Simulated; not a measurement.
# W4O8Co2Ge2, r2SCAN: a self-consistent calculation at fixed positions

Program: an electronic-structure code (development build), plane waves with its own PAW datasets. The cell is a known structure type with other elements put in, at an estimated volume. It was generated, and needn't be a real material.

## Input

Lengths are in Å, energies in eV and positions fractional. Keys for the starting density, mixing and convergence are left out.

```yaml
crystal:
  lattice:
    - [5.074096, 0.0, 0.0]
    - [-0.000972, 6.83607, 0.0]
    - [0.0, 0.0, 5.338997]
  atoms:
    - { symbol: W, position: [0.4842, 0.2504, 0.3212] }
    - { symbol: W, position: [0.9842, 0.7504, 0.6788] }
    - { symbol: O, position: [0.9246, 0.2229, 0.3818] }
    - { symbol: O, position: [0.4246, 0.7229, 0.6182] }
    - { symbol: O, position: [0.4215, 0.5471, 0.1547] }
    - { symbol: O, position: [0.9215, 0.0471, 0.8453] }
    - { symbol: O, position: [0.3664, 0.9518, 0.2047] }
    - { symbol: O, position: [0.8664, 0.4518, 0.7953] }
    - { symbol: W, position: [0.9967, 0.4862, 0.1804] }
    - { symbol: W, position: [0.4967, 0.9862, 0.8196] }
    - { symbol: Co, position: [0.0, 0.0, 0.1855] }
    - { symbol: Co, position: [0.5, 0.5, 0.8145] }
    - { symbol: O, position: [0.8346, 0.7733, 0.2925] }
    - { symbol: O, position: [0.3346, 0.2733, 0.7075] }
    - { symbol: Ge, position: [0.0061, 0.2451, 0.6845] }
    - { symbol: Ge, position: [0.5061, 0.7451, 0.3155] }
kpoints:
  mp_grid: { grid: [4, 3, 4], shift: [0.0, 0.5, 0.5] }
magnetization:
  spin_polarized: false
scf:
  occupations: { method: methfessel_paxton, width: 0.08 }
  lower_state_search: "off"
hamiltonian:
  pseudopotentials: { kind: paw }
  xc: r2scan
basis:
  ecutwfc: 500
```

## Result

- Free energy: -64983.7836 eV per cell, -4061.4865 eV per atom (its zero depends on the PAW datasets)
- Energy extrapolated to zero smearing: -64983.7812 eV per cell
- Valence electrons: 166
- k-points at the start of the run: 14
- Spin: not polarised

Electrons near each atom are the smooth valence density's integral over a sphere (radii in Å: W 1.40, O 0.95, Co 1.39, Ge 1.40). The spheres may overlap, only waves up to 11 Å⁻¹ are summed, and the values aren't ionic charges.

| Atom | Electrons |
|---|---|
| W 1 | 12.22 |
| W 2 | 12.22 |
| O 3 | 5.93 |
| O 4 | 5.93 |
| O 5 | 5.93 |
| O 6 | 5.93 |
| O 7 | 5.92 |
| O 8 | 5.92 |
| W 9 | 12.33 |
| W 10 | 12.33 |
| Co 11 | 17.60 |
| Co 12 | 17.60 |
| O 13 | 5.93 |
| O 14 | 5.93 |
| Ge 15 | 16.18 |
| Ge 16 | 16.18 |

Long-wave Fourier components of the smooth valence density, as its integral over the cell times exp(-iG·r), in electrons:

| h k l | d, Å | Re | Im |
|---|---|---|---|
| 0 0 1 | 5.339 | 0.50 | 0.00 |
| 0 1 1 | 4.208 | 9.45 | -11.9 |
| 0 1 -1 | 4.208 | -9.45 | 11.9 |
| 1 -1 0 | 4.075 | 17.6 | 11.9 |
| 1 1 0 | 4.074 | 11.2 | -13.8 |
| 1 0 1 | 3.678 | -0.19 | -3.45 |
| 1 0 -1 | 3.678 | 0.19 | 3.45 |
| 0 2 0 | 3.418 | 3.80 | 1.47 |
| 1 -1 1 | 3.239 | 3.71 | -3.88 |
| 1 -1 -1 | 3.239 | 3.71 | -3.88 |
| 1 1 1 | 3.239 | 6.29 | 3.00 |
| 1 1 -1 | 3.239 | 6.29 | 3.00 |
| 0 2 1 | 2.879 | 42.9 | 1.62 |
| 0 2 -1 | 2.879 | 42.9 | 1.62 |

This state isn't known to be the ground state.
